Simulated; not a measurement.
# S, PBE: a self-consistent calculation at fixed positions

Program: an electronic-structure code (development build), plane waves with its own PAW datasets. The system is an isolated atom, molecule or cluster in a periodic box.

## Input

Lengths are in Å, energies in eV and positions fractional. Keys for the starting density, mixing and convergence are left out.

```yaml
crystal:
  lattice:
    - [9.329395, 0.0, 0.0]
    - [0.0, 9.329395, 0.0]
    - [0.0, 0.0, 9.329395]
  atoms:
    - { symbol: S, position: [0.5, 0.5, 0.5], spin: 0.5 }
kpoints:
  mp_grid: { grid: [1, 1, 1], shift: [0.0, 0.0, 0.0] }
magnetization:
  spin_polarized: true
scf:
  occupations: { method: fermi_dirac, width: 0.0151 }
hamiltonian:
  pseudopotentials: { kind: paw }
  xc: pbe
basis:
  ecutwfc: 420
```

## Result

- Free energy: -899.0009 eV per cell, -899.0009 eV per atom (its zero depends on the PAW datasets)
- Valence electrons: 6
- Spin: collinear
- Total spin moment of the cell: about 2.0 μB

Electrons near each atom are the smooth valence density's integral over a sphere (radii in Å: S 1.32). The spheres may overlap, only waves up to 11 Å⁻¹ are summed, and the values aren't ionic charges. The spin moments are the program's own, from other spheres that don't overlap.

| Atom | Electrons | Spin moment, μB |
|---|---|---|
| S 1 | 4.71 | 2.00 |

Long-wave Fourier components of the smooth valence density, as its integral over the cell times exp(-iG·r), in electrons:

| h k l | d, Å | Re | Im |
|---|---|---|---|
| 0 0 1 | 9.329 | -5.48 | 0.00 |
| 0 1 0 | 9.329 | -5.45 | 0.00 |
| 1 0 0 | 9.329 | -5.45 | 0.00 |
| 0 1 1 | 6.597 | 4.92 | 0.00 |
| 0 1 -1 | 6.597 | 5.03 | 0.00 |
| 1 0 1 | 6.597 | 5.03 | 0.00 |
| 1 0 -1 | 6.597 | 4.92 | 0.00 |
| 1 1 0 | 6.597 | 5.04 | 0.00 |
| 1 -1 0 | 6.597 | 4.86 | 0.00 |
| 1 1 1 | 5.386 | -4.61 | 0.00 |
| 1 1 -1 | 5.386 | -4.61 | 0.00 |
| 1 -1 1 | 5.386 | -4.55 | 0.00 |
| 1 -1 -1 | 5.386 | -4.35 | 0.00 |
| 0 0 2 | 4.665 | 4.19 | 0.00 |

This state isn't known to be the ground state.
